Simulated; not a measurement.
# CdPr, r2SCAN: a self-consistent calculation at fixed positions

Program: an electronic-structure code (development build), plane waves with its own PAW datasets. The cell is a known structure type with other elements put in, then strained and with its atoms displaced. It was generated, and needn't be a real material.

## Input

Lengths are in Å, energies in eV and positions fractional. Keys for the starting density, mixing and convergence are left out.

```yaml
crystal:
  lattice:
    - [3.759035, 0.025878, -0.015996]
    - [0.025878, 3.873346, -0.00287]
    - [-0.015996, -0.00287, 3.86376]
  atoms:
    - { symbol: Cd, position: [0.009106, 0.012164, 0.019083] }
    - { symbol: Pr, position: [0.50704, 0.498224, 0.484781] }
kpoints:
  mp_grid: { grid: [5, 5, 5], shift: [0.0, 0.5, 0.0] }
magnetization:
  spin_polarized: false
scf:
  occupations: { method: fermi_dirac }
  lower_state_search: standard
hamiltonian:
  pseudopotentials: { kind: paw }
  xc: r2scan
basis:
  ecutwfc: 500
```

## Result

- Free energy: -15216.0132 eV per cell, -7608.0066 eV per atom (its zero depends on the PAW datasets)
- Energy extrapolated to zero smearing: -15215.8368 eV per cell
- Valence electrons: 33
- k-points at the start of the run: 63
- Spin: not polarised

Electrons near each atom are the smooth valence density's integral over a sphere (radii in Å: Cd 1.40, Pr 1.40). The spheres may overlap, only waves up to 11 Å⁻¹ are summed, and the values aren't ionic charges.

| Atom | Electrons |
|---|---|
| Cd 1 | 18.84 |
| Pr 2 | 10.38 |

Long-wave Fourier components of the smooth valence density, as the integral over the cell of the density times exp(-iG·r), in electrons:

| h k l | d, Å | Re | Im |
|---|---|---|---|
| 0 1 0 | 3.873 | 8.06 | -1.28 |
| 0 0 1 | 3.864 | 8.03 | -2.60 |
| 1 0 0 | 3.759 | 8.10 | -0.56 |
| 0 1 -1 | 2.737 | 17.4 | 0.14 |
| 0 1 1 | 2.733 | 17.1 | -1.94 |
| 1 1 0 | 2.716 | 17.2 | -1.82 |
| 1 0 -1 | 2.705 | 17.1 | 0.12 |
| 1 0 1 | 2.683 | 16.9 | -1.94 |
| 1 -1 0 | 2.679 | 17.0 | -0.02 |
| 1 1 -1 | 2.229 | 7.03 | 0.29 |
| 1 1 1 | 2.215 | 6.65 | -2.80 |
| 1 -1 -1 | 2.207 | 6.90 | 1.92 |
| 1 -1 1 | 2.196 | 6.90 | -1.16 |
| 0 2 0 | 1.937 | 11.0 | -1.30 |

This state isn't known to be the ground state. Spin polarisation was switched off, and a magnetic state may lie much lower.
